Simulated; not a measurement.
# Tl2Bi2S4Ru2PrSi2, a composed functional: a self-consistent calculation at fixed positions

Program: an electronic-structure code (development build), plane waves with its own PAW datasets. The cell is a stack of two films. It was generated, and needn't be a real material.

## Input

Lengths are in Å, energies in eV and positions fractional. Keys for the starting density, mixing and convergence are left out.

```yaml
crystal:
  lattice:
    - [4.264384, -0.023348, -0.096954]
    - [2.107418, 4.453714, -0.020855]
    - [-0.395825, 0.106288, 17.288391]
  atoms:
    - { symbol: Tl, position: [0.220046, 0.004744, 0.047383] }
    - { symbol: Tl, position: [0.910917, 0.693428, 0.391186] }
    - { symbol: Bi, position: [0.572201, 0.358028, 0.209862] }
    - { symbol: Bi, position: [0.245757, 0.018386, 0.56263] }
    - { symbol: S, position: [0.864349, 0.693594, 0.132204] }
    - { symbol: S, position: [0.484253, 0.420187, 0.466267] }
    - { symbol: S, position: [0.192146, 0.01353, 0.297401] }
    - { symbol: S, position: [0.8277, 0.694413, 0.626112] }
    - { symbol: Ru, position: [0.492136, 0.909062, 0.936042] }
    - { symbol: Ru, position: [0.095244, 0.730645, 0.81899] }
    - { symbol: Pr, position: [0.365002, 0.17934, 0.740351] }
    - { symbol: Si, position: [0.678874, 0.5821, 0.834717] }
    - { symbol: Si, position: [0.834411, 0.112434, 0.915605] }
kpoints:
  mp_grid: { grid: [5, 4, 1], shift: [0.0, 0.5, 0.0] }
magnetization:
  spin_polarized: false
scf:
  occupations: { method: fermi_dirac }
  lower_state_search: "off"
hamiltonian:
  pseudopotentials: { kind: paw }
  xc: { exchange: { rpbe: 0.71, slater: 0.29 }, correlation: pbe }
basis:
  ecutwfc: 420
```

## Result

- Free energy: -70608.5067 eV per cell, -5431.4236 eV per atom (its zero depends on the PAW datasets)
- Energy extrapolated to zero smearing: -70608.2062 eV per cell
- Valence electrons: 133
- k-points at the start of the run: 10
- Spin: not polarised

Electrons near each atom are the smooth valence density's integral over a sphere (radii in Å: Tl 1.40, Bi 1.40, S 1.32, Ru 1.40, Pr 1.40, Si 1.40). The spheres may overlap, only waves up to 11 Å⁻¹ are summed, and the values aren't ionic charges.

| Atom | Electrons |
|---|---|
| Tl 1 | 11.53 |
| Tl 2 | 11.21 |
| Bi 3 | 12.54 |
| Bi 4 | 12.68 |
| S 5 | 5.12 |
| S 6 | 5.13 |
| S 7 | 5.08 |
| S 8 | 5.22 |
| Ru 9 | 15.69 |
| Ru 10 | 15.43 |
| Pr 11 | 10.41 |
| Si 12 | 4.01 |
| Si 13 | 3.79 |

Long-wave Fourier components of the smooth valence density, as its integral over the cell times exp(-iG·r), in electrons:

| h k l | d, Å | Re | Im |
|---|---|---|---|
| 0 0 1 | 17.274 | 10.4 | 11.0 |
| 0 0 2 | 8.637 | -0.89 | 10.1 |
| 0 0 3 | 5.758 | -11.4 | 5.32 |
| 0 1 0 | 4.465 | 20.2 | 15.8 |
| 0 1 1 | 4.335 | 2.20 | 17.2 |
| 0 0 4 | 4.319 | -0.06 | -4.38 |
| 0 1 -1 | 4.310 | 20.9 | -6.99 |
| 0 1 2 | 3.986 | 0.26 | 5.17 |
| 0 1 -2 | 3.947 | 37.9 | 11.2 |
| 1 0 0 | 3.861 | -4.70 | -16.8 |
| 1 1 0 | 3.830 | -10.4 | -4.01 |
| 1 0 -1 | 3.806 | -23.1 | -2.89 |
| 1 1 -1 | 3.768 | 3.08 | 6.90 |
| 1 0 1 | 3.732 | 5.23 | 0.10 |

This state isn't known to be the ground state.
